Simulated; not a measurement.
# F3S2Yb3, PBE: a self-consistent calculation at fixed positions

Program: an electronic-structure code (development build), plane waves with its own PAW datasets. The cell is a crystal's, with a point defect. It was generated, and needn't be a real material.

## Input

Lengths are in Å, energies in eV and positions fractional. Keys for the starting density, mixing and convergence are left out.

```yaml
crystal:
  lattice:
    - [0.031234, 3.761565, -0.01782]
    - [3.756266, 0.031234, -0.048986]
    - [2.013741, 1.94005, -9.140787]
  atoms:
    - { symbol: F, position: [0.891538, 0.422678, 0.168683] }
    - { symbol: F, position: [0.416163, 0.920876, 0.166711] }
    - { symbol: F, position: [0.089463, 0.594872, 0.837313] }
    - { symbol: S, position: [0.126903, 0.252805, 0.611145] }
    - { symbol: S, position: [0.811475, 0.795269, 0.36134] }
    - { symbol: Yb, position: [0.040971, 0.062499, 0.005556] }
    - { symbol: Yb, position: [0.33454, 0.351399, 0.347237] }
    - { symbol: Yb, position: [0.699315, 0.668393, 0.687929] }
kpoints:
  mp_grid: { grid: [5, 5, 2], shift: [0.5, 0.0, 0.0] }
magnetization:
  spin_polarized: false
scf:
  occupations: { method: fermi_dirac }
  lower_state_search: "off"
hamiltonian:
  pseudopotentials: { kind: paw }
  xc: pbe
basis:
  ecutwfc: 420
```

## Result

- Free energy: -45624.9916 eV per cell, -5703.1239 eV per atom (its zero depends on the PAW datasets)
- Energy extrapolated to zero smearing: -45624.8055 eV per cell
- Valence electrons: 105
- k-points at the start of the run: 26
- Spin: not polarised

Electrons near each atom are the smooth valence density's integral over a sphere (radii in Å: F 0.96, S 1.32, Yb 1.40). The spheres may overlap, only waves up to 11 Å⁻¹ are summed, and the values aren't ionic charges.

| Atom | Electrons |
|---|---|
| F 1 | 6.75 |
| F 2 | 6.73 |
| F 3 | 6.75 |
| S 4 | 5.67 |
| S 5 | 5.57 |
| Yb 6 | 22.07 |
| Yb 7 | 22.25 |
| Yb 8 | 22.25 |

Long-wave Fourier components of the smooth valence density, as its integral over the cell times exp(-iG·r), in electrons:

| h k l | d, Å | Re | Im |
|---|---|---|---|
| 0 0 1 | 9.105 | 3.36 | -5.18 |
| 0 0 2 | 4.552 | -10.5 | -2.03 |
| 0 1 1 | 3.697 | -1.36 | -7.27 |
| 1 0 1 | 3.690 | 3.22 | 3.28 |
| 1 0 0 | 3.677 | 11.2 | -4.64 |
| 0 1 0 | 3.659 | -6.91 | -2.50 |
| 0 1 2 | 3.231 | 41.7 | -23.0 |
| 1 0 2 | 3.210 | 44.7 | -12.5 |
| 1 0 -1 | 3.184 | 43.7 | -10.0 |
| 0 1 -1 | 3.157 | 45.3 | 2.34 |
| 0 0 3 | 3.035 | 35.0 | -11.0 |
| 1 1 1 | 2.679 | 30.2 | -17.3 |
| 0 1 3 | 2.649 | 7.33 | -4.65 |
| 1 -1 0 | 2.636 | 33.2 | 0.70 |

This state isn't known to be the ground state.
